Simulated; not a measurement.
# Ge4Zr2, r2SCAN: a self-consistent calculation at fixed positions

Program: an electronic-structure code (development build), plane waves with its own PAW datasets. The cell matches entry 2310672 of the Crystallography Open Database, at 1.037 times its volume per atom.

## Input

Lengths are in Å, energies in eV and positions fractional. Keys for the starting density, mixing and convergence are left out.

```yaml
crystal:
  lattice:
    - [3.83513, 0.0, 0.0]
    - [1.917565, -7.578058, 0.0]
    - [0.0, 0.0, -3.806083]
  atoms:
    - { symbol: Ge, position: [0.75, 0.5, 0.75] }
    - { symbol: Ge, position: [0.25, 0.5, 0.25] }
    - { symbol: Zr, position: [0.106, 0.788, 0.75] }
    - { symbol: Zr, position: [0.894, 0.212, 0.25] }
    - { symbol: Ge, position: [0.441, 0.118, 0.75] }
    - { symbol: Ge, position: [0.559, 0.882, 0.25] }
kpoints:
  mp_grid: { grid: [5, 3, 5], shift: [0.0, 0.0, 0.5] }
magnetization:
  spin_polarized: false
scf:
  occupations: { method: fermi_dirac }
  lower_state_search: "off"
hamiltonian:
  pseudopotentials: { kind: paw }
  xc: r2scan
basis:
  ecutwfc: 500
```

## Result

- Free energy: -25605.4163 eV per cell, -4267.5694 eV per atom (its zero depends on the PAW datasets)
- Energy extrapolated to zero smearing: -25605.3867 eV per cell
- Valence electrons: 80
- k-points at the start of the run: 24
- Spin: not polarised

Electrons near each atom are the smooth valence density's integral over a sphere (radii in Å: Ge 1.40, Zr 1.40). The spheres may overlap, only waves up to 11 Å⁻¹ are summed, and the values aren't ionic charges.

| Atom | Electrons |
|---|---|
| Ge 1 | 13.06 |
| Ge 2 | 13.06 |
| Zr 3 | 10.05 |
| Zr 4 | 10.05 |
| Ge 5 | 13.16 |
| Ge 6 | 13.16 |

Long-wave Fourier components of the smooth valence density, as its integral over the cell times exp(-iG·r), in electrons:

| h k l | d, Å | Re | Im |
|---|---|---|---|
| 0 1 0 | 7.578 | -1.89 | 0.00 |
| 0 2 0 | 3.789 | 10.3 | 0.00 |
| 1 0 0 | 3.718 | -8.57 | 0.00 |
| 1 1 0 | 3.718 | -8.57 | 0.00 |
| 0 1 1 | 3.401 | 0.92 | 0.00 |
| 0 1 -1 | 3.401 | -0.92 | 0.00 |
| 1 2 0 | 3.055 | -13.7 | 0.00 |
| 1 -1 0 | 3.055 | -13.7 | 0.00 |
| 0 2 1 | 2.685 | 13.5 | 0.00 |
| 0 2 -1 | 2.685 | -13.5 | 0.00 |
| 1 0 1 | 2.660 | -5.28 | 0.00 |
| 1 0 -1 | 2.660 | 5.28 | 0.00 |
| 1 1 1 | 2.660 | 5.28 | 0.00 |
| 1 1 -1 | 2.660 | -5.28 | 0.00 |

This state isn't known to be the ground state.
